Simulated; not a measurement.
# F4Tm2Ni4, r2SCAN +U: a self-consistent calculation at fixed positions

Program: an electronic-structure code (development build), plane waves with its own PAW datasets. The cell is a known structure type with other elements put in, at an estimated volume. It was generated, and needn't be a real material.

## Input

Lengths are in Å, energies in eV and positions fractional. Keys for the starting density, mixing and convergence are left out.

```yaml
crystal:
  lattice:
    - [3.638631, 0.0, 0.0]
    - [0.0, 3.638631, 0.0]
    - [0.0, 0.0, 8.865061]
  atoms:
    - { symbol: F, position: [0.75, 0.25, 0.5] }
    - { symbol: F, position: [0.25, 0.75, 0.5] }
    - { symbol: F, position: [0.25, 0.25, 0.8764] }
    - { symbol: F, position: [0.75, 0.75, 0.1236] }
    - { symbol: Tm, position: [0.25, 0.25, 0.2423] }
    - { symbol: Tm, position: [0.75, 0.75, 0.7577] }
    - { symbol: Ni, position: [0.75, 0.25, 0.0] }
    - { symbol: Ni, position: [0.25, 0.75, 0.0] }
    - { symbol: Ni, position: [0.25, 0.25, 0.6261] }
    - { symbol: Ni, position: [0.75, 0.75, 0.3739] }
kpoints:
  mp_grid: { grid: [5, 5, 2], shift: [0.0, 0.0, 0.0] }
magnetization:
  spin_polarized: false
scf:
  occupations: { method: fermi_dirac, width: 0.0602 }
hamiltonian:
  pseudopotentials: { kind: paw }
  xc: r2scan
  hubbard:
    projectors: all-electron-ortho-atomic
    sites:
      - { species: Ni, l: d, u_eff: 3.55 }
      - { species: Tm, l: f, u_eff: 4.27 }
basis:
  ecutwfc: 500
```

## Result

- Free energy: -52450.7332 eV per cell, -5245.0733 eV per atom (its zero depends on the PAW datasets)
- Energy extrapolated to zero smearing: -52450.6553 eV per cell
- Valence electrons: 146
- k-points at the start of the run: 12
- Spin: not polarised

Electrons near each atom are the smooth valence density's integral over a sphere (radii in Å: F 0.96, Tm 1.40, Ni 1.38). The spheres may overlap, only waves up to 11 Å⁻¹ are summed, and the values aren't ionic charges.

| Atom | Electrons |
|---|---|
| F 1 | 6.75 |
| F 2 | 6.75 |
| F 3 | 6.76 |
| F 4 | 6.76 |
| Tm 5 | 20.88 |
| Tm 6 | 20.88 |
| Ni 7 | 17.96 |
| Ni 8 | 17.96 |
| Ni 9 | 17.69 |
| Ni 10 | 17.69 |

Eigenvalues of the Hubbard occupation matrices (for one spin):

- Tm 5 4f: 0.29 1.00 1.00 1.00 1.00 1.00 1.00
- Tm 6 4f: 0.29 1.00 1.00 1.00 1.00 1.00 1.00
- Ni 7 3d: 0.91 0.91 0.91 0.92 0.92
- Ni 8 3d: 0.91 0.91 0.91 0.92 0.92
- Ni 9 3d: 0.89 0.89 0.91 0.93 0.94
- Ni 10 3d: 0.89 0.89 0.91 0.93 0.94

Long-wave Fourier components of the smooth valence density, as its integral over the cell times exp(-iG·r), in electrons:

| h k l | d, Å | Re | Im |
|---|---|---|---|
| 0 0 1 | 8.865 | 8.55 | 0.00 |
| 0 0 2 | 4.433 | 6.31 | 0.00 |
| 0 1 1 | 3.366 | -4.91 | 0.00 |
| 0 1 -1 | 3.366 | 4.91 | 0.00 |
| 1 0 1 | 3.366 | -4.91 | 0.00 |
| 1 0 -1 | 3.366 | 4.91 | 0.00 |
| 0 0 3 | 2.955 | 24.6 | 0.00 |
| 0 1 2 | 2.812 | -19.3 | 0.00 |
| 0 1 -2 | 2.812 | 19.3 | 0.00 |
| 1 0 2 | 2.812 | -19.3 | 0.00 |
| 1 0 -2 | 2.812 | 19.3 | 0.00 |
| 1 1 0 | 2.573 | -28.5 | 0.00 |
| 1 -1 0 | 2.573 | 28.5 | 0.00 |
| 1 1 1 | 2.471 | 24.3 | 0.00 |

This state isn't known to be the ground state.
